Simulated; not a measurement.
# Br4Zn8N4, r2SCAN: a self-consistent calculation at fixed positions

Program: an electronic-structure code (development build), plane waves with its own PAW datasets. The cell is strained, with displaced atoms. It was generated, and needn't be a real material.

## Input

Lengths are in Å, energies in eV and positions fractional. Keys for the starting density, mixing and convergence are left out.

```yaml
crystal:
  lattice:
    - [6.30151, 0.03396, 0.014211]
    - [0.041755, 7.777208, -0.120323]
    - [0.013918, -0.09585, 6.080255]
  atoms:
    - { symbol: Br, position: [0.441152, 0.38045, 0.402477] }
    - { symbol: Br, position: [0.592841, 0.612945, 0.857823] }
    - { symbol: Br, position: [0.057225, 0.865357, 0.882308] }
    - { symbol: Br, position: [0.939548, 0.098277, 0.414549] }
    - { symbol: Zn, position: [0.604094, 0.693811, 0.316215] }
    - { symbol: Zn, position: [0.381629, 0.330535, 0.840495] }
    - { symbol: Zn, position: [0.875993, 0.180518, 0.858829] }
    - { symbol: Zn, position: [0.132959, 0.828261, 0.341827] }
    - { symbol: Zn, position: [0.459521, 0.988973, 0.649906] }
    - { symbol: Zn, position: [0.509132, 0.060059, 0.116117] }
    - { symbol: Zn, position: [0.992433, 0.468298, 0.163045] }
    - { symbol: Zn, position: [0.956683, 0.536902, 0.664076] }
    - { symbol: "N", position: [0.427587, 0.872949, 0.369662] }
    - { symbol: "N", position: [0.551604, 0.114736, 0.863743] }
    - { symbol: "N", position: [0.062087, 0.376396, 0.882707] }
    - { symbol: "N", position: [0.91494, 0.643066, 0.332246] }
kpoints:
  mp_grid: { grid: [3, 3, 3], shift: [0.5, 0.0, 0.5] }
magnetization:
  spin_polarized: false
scf:
  occupations: { method: fermi_dirac }
  lower_state_search: "off"
hamiltonian:
  pseudopotentials: { kind: paw }
  xc: r2scan
basis:
  ecutwfc: 500
```

## Result

- Free energy: -39321.2258 eV per cell, -2457.5766 eV per atom (its zero depends on the PAW datasets)
- Energy extrapolated to zero smearing: -39321.2258 eV per cell
- Valence electrons: 144
- k-points at the start of the run: 14
- Spin: not polarised

Electrons near each atom are the smooth valence density's integral over a sphere (radii in Å: Br 1.40, Zn 1.40, N 1.02). The spheres may overlap, only waves up to 11 Å⁻¹ are summed, and the values aren't ionic charges.

| Atom | Electrons |
|---|---|
| Br 1 | 6.11 |
| Br 2 | 6.16 |
| Br 3 | 6.10 |
| Br 4 | 6.14 |
| Zn 5 | 11.71 |
| Zn 6 | 11.33 |
| Zn 7 | 11.31 |
| Zn 8 | 11.60 |
| Zn 9 | 11.97 |
| Zn 10 | 11.93 |
| Zn 11 | 11.99 |
| Zn 12 | 11.22 |
| N 13 | 4.97 |
| N 14 | 5.26 |
| N 15 | 4.91 |
| N 16 | 4.93 |

Long-wave Fourier components of the smooth valence density, as its integral over the cell times exp(-iG·r), in electrons:

| h k l | d, Å | Re | Im |
|---|---|---|---|
| 0 1 0 | 7.774 | 0.91 | -0.96 |
| 1 0 0 | 6.301 | -1.26 | 1.38 |
| 0 0 1 | 6.078 | 3.27 | 1.33 |
| 1 1 0 | 4.921 | -23.9 | -2.36 |
| 1 -1 0 | 4.869 | -23.6 | -8.48 |
| 0 1 -1 | 4.863 | -26.8 | -22.9 |
| 0 1 1 | 4.717 | 23.6 | -22.5 |
| 1 0 1 | 4.385 | 0.06 | 2.12 |
| 1 0 -1 | 4.364 | 0.58 | 4.36 |
| 0 2 0 | 3.887 | 11.2 | -2.77 |
| 1 1 -1 | 3.855 | 4.45 | 10.3 |
| 1 -1 1 | 3.844 | -6.13 | 7.21 |
| 1 1 1 | 3.795 | -11.2 | 7.30 |
| 1 -1 -1 | 3.758 | 0.85 | 7.22 |

This state isn't known to be the ground state.
